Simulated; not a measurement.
# Pu2, a composed functional: a self-consistent calculation at fixed positions

Program: an electronic-structure code (development build), plane waves with its own PAW datasets. The cell is a known structure type with other elements put in, at an estimated volume. It was generated, and needn't be a real material.

## Input

Lengths are in Å, energies in eV and positions fractional. Keys for the starting density, mixing and convergence are left out.

```yaml
crystal:
  lattice:
    - [3.990022, 0.0, 0.0]
    - [-1.995011, 3.455461, 0.0]
    - [0.0, 0.0, 6.526603]
  atoms:
    - { symbol: Pu, position: [0.3333, 0.6667, 0.25] }
    - { symbol: Pu, position: [0.6666, 0.3333, 0.75] }
kpoints:
  mp_grid: { grid: [5, 5, 3], shift: [0.0, 0.0, 0.5] }
magnetization:
  spin_polarized: false
scf:
  occupations: { method: cold, width: 0.051 }
hamiltonian:
  pseudopotentials: { kind: paw }
  xc: { exchange: r2scan, correlation: pbe }
basis:
  ecutwfc: 500
```

## Result

- Free energy: -30144.5146 eV per cell, -15072.2573 eV per atom (its zero depends on the PAW datasets)
- Energy extrapolated to zero smearing: -30144.5146 eV per cell
- Valence electrons: 32
- k-points at the start of the run: 38 (the crystal's symmetry wasn't imposed)
- Spin: not polarised

Electrons near each atom are the smooth valence density's integral over a sphere (radii in Å: Pu 1.40). The spheres may overlap, only waves up to 11 Å⁻¹ are summed, and the values aren't ionic charges.

| Atom | Electrons |
|---|---|
| Pu 1 | 13.10 |
| Pu 2 | 13.10 |

Long-wave Fourier components of the smooth valence density, as the integral over the cell of the density times exp(-iG·r), in electrons:

| h k l | d, Å | Re | Im |
|---|---|---|---|
| 0 1 0 | 3.455 | -8.63 | 0.00 |
| 1 0 0 | 3.455 | -8.63 | 0.00 |
| 1 -1 0 | 3.455 | -8.63 | 0.00 |
| 0 0 2 | 3.263 | -16.3 | 0.00 |
| 0 1 1 | 3.054 | 13.1 | 0.01 |
| 0 1 -1 | 3.054 | -13.1 | 0.01 |
| 1 0 1 | 3.054 | -13.1 | 0.00 |
| 1 0 -1 | 3.054 | 13.1 | 0.01 |
| 1 -1 1 | 3.054 | 13.1 | 0.00 |
| 1 -1 -1 | 3.054 | -13.1 | -0.01 |
| 0 1 2 | 2.373 | 5.37 | 0.01 |
| 0 1 -2 | 2.373 | 5.37 | -0.01 |
| 1 0 2 | 2.373 | 5.36 | -0.01 |
| 1 0 -2 | 2.373 | 5.36 | 0.01 |

This state isn't known to be the ground state.
